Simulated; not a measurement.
# BaH4, a composed functional: a self-consistent calculation at fixed positions

Program: an electronic-structure code (development build), plane waves with its own PAW datasets. The system is an isolated atom, molecule or cluster in a periodic box.

## Input

Lengths are in Å, energies in eV and positions fractional. Keys for the starting density, mixing and convergence are left out.

```yaml
crystal:
  lattice:
    - [14.1134, 0.0, 0.0]
    - [0.0, 14.1134, 0.0]
    - [0.0, 0.0, 14.1134]
  atoms:
    - { symbol: Ba, position: [0.5, 0.5, 0.5] }
    - { symbol: H, position: [0.599792262, 0.599792262, 0.599792262] }
    - { symbol: H, position: [0.599792262, 0.400207738, 0.400207738] }
    - { symbol: H, position: [0.400207738, 0.599792262, 0.400207738] }
    - { symbol: H, position: [0.400207738, 0.400207738, 0.599792262] }
kpoints:
  mp_grid: { grid: [1, 1, 1], shift: [0.0, 0.0, 0.0] }
magnetization:
  spin_polarized: false
scf:
  occupations: { method: cold, width: 0.0729 }
  lower_state_search: "off"
hamiltonian:
  pseudopotentials: { kind: paw }
  xc: { exchange: { pbe: 0.23, slater: 0.77 }, correlation: lyp }
basis:
  ecutwfc: 420
```

## Result

- Free energy: -5817.8288 eV per cell, -1163.5658 eV per atom (its zero depends on the PAW datasets)
- Energy extrapolated to zero smearing: -5817.8109 eV per cell
- Valence electrons: 14
- k-points at the start of the run: 1
- Spin: not polarised

Electrons near each atom are the smooth valence density's integral over a sphere (radii in Å: Ba 1.40, H 0.66). The spheres may overlap, only waves up to 11 Å⁻¹ are summed, and the values aren't ionic charges.

| Atom | Electrons |
|---|---|
| Ba 1 | 7.32 |
| H 2 | 0.51 |
| H 3 | 0.51 |
| H 4 | 0.51 |
| H 5 | 0.51 |

Long-wave Fourier components of the smooth valence density, as its integral over the cell times exp(-iG·r), in electrons:

| h k l | d, Å | Re | Im |
|---|---|---|---|
| 0 0 1 | 14.113 | -12.5 | 0.00 |
| 0 1 0 | 14.113 | -12.5 | 0.00 |
| 1 0 0 | 14.113 | -12.5 | 0.00 |
| 0 1 1 | 9.980 | 11.3 | 0.00 |
| 0 1 -1 | 9.980 | 11.3 | 0.00 |
| 1 0 1 | 9.980 | 11.3 | 0.00 |
| 1 0 -1 | 9.980 | 11.3 | 0.00 |
| 1 1 0 | 9.980 | 11.3 | 0.00 |
| 1 -1 0 | 9.980 | 11.3 | 0.00 |
| 1 1 1 | 8.148 | -10.2 | -0.92 |
| 1 1 -1 | 8.148 | -10.2 | 0.92 |
| 1 -1 1 | 8.148 | -10.2 | 0.92 |
| 1 -1 -1 | 8.148 | -10.2 | -0.92 |
| 0 0 2 | 7.057 | 8.87 | 0.00 |

This state isn't known to be the ground state.
